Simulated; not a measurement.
# CdNa4P2, HSE06: a self-consistent calculation at fixed positions

Program: an electronic-structure code (development build), plane waves with its own PAW datasets. The cell is strained, with displaced atoms. It was generated, and needn't be a real material.

## Input

Lengths are in Å, energies in eV and positions fractional. Keys for the starting density, mixing and convergence are left out.

```yaml
crystal:
  lattice:
    - [2.839199, 4.972448, -0.031413]
    - [-2.88271, 4.997569, -0.029914]
    - [-2.87058, 1.618167, 9.017366]
  atoms:
    - { symbol: Cd, position: [0.03266, 0.998728, 0.004619] }
    - { symbol: Na, position: [0.380325, 0.207034, 0.176323] }
    - { symbol: Na, position: [0.575117, 0.797836, 0.821124] }
    - { symbol: P, position: [0.087604, 0.820042, 0.27839] }
    - { symbol: P, position: [0.886822, 0.201778, 0.732201] }
    - { symbol: Na, position: [0.190248, 0.601473, 0.604189] }
    - { symbol: Na, position: [0.784335, 0.434328, 0.367611] }
kpoints:
  mp_grid: { grid: [3, 3, 1], shift: [0, 0, 0] }
magnetization:
  spin_polarized: false
scf:
  occupations: { method: fermi_dirac }
hamiltonian:
  pseudopotentials: { kind: paw }
  xc: hse06
basis:
  ecutwfc: 420
```

## Result

The hybrid ran on the mesh above. Its free energy and density were then corrected to a 4×4×2 mesh, by adding the change that a PBE run showed between the two meshes.

- Free energy: -15717.8568 eV per cell, -2245.4081 eV per atom (its zero depends on the PAW datasets)
- Valence electrons: 66
- k-points at the start of the run: 5
- Spin: not polarised

Electrons near each atom are the smooth valence density's integral over a sphere (radii in Å: Cd 1.40, Na 1.40, P 1.39). The spheres may overlap, only waves up to 11 Å⁻¹ are summed, and the values aren't ionic charges.

| Atom | Electrons |
|---|---|
| Cd 1 | 18.79 |
| Na 2 | 8.13 |
| Na 3 | 8.13 |
| P 4 | 4.24 |
| P 5 | 4.22 |
| Na 6 | 8.14 |
| Na 7 | 8.12 |

Long-wave Fourier components of the smooth valence density, as its integral over the cell times exp(-iG·r), in electrons:

| h k l | d, Å | Re | Im |
|---|---|---|---|
| 0 0 1 | 9.026 | 12.6 | -1.52 |
| 1 1 0 | 4.913 | 14.4 | -4.86 |
| 0 1 1 | 4.894 | 16.5 | -1.04 |
| 1 0 0 | 4.858 | 14.4 | -4.39 |
| 0 1 0 | 4.684 | 10.4 | 1.37 |
| 1 1 1 | 4.659 | 9.85 | -4.08 |
| 1 0 -1 | 4.654 | 8.91 | -2.10 |
| 0 0 2 | 4.513 | 1.57 | -0.39 |
| 1 1 -1 | 4.038 | 5.64 | -5.18 |
| 0 1 2 | 4.001 | 4.74 | 0.08 |
| 1 0 1 | 3.980 | 4.74 | -4.62 |
| 0 1 -1 | 3.677 | 37.7 | -2.37 |
| 1 0 -2 | 3.663 | 37.4 | -2.58 |
| 1 1 2 | 3.645 | 37.2 | 0.46 |

This state isn't known to be the ground state.
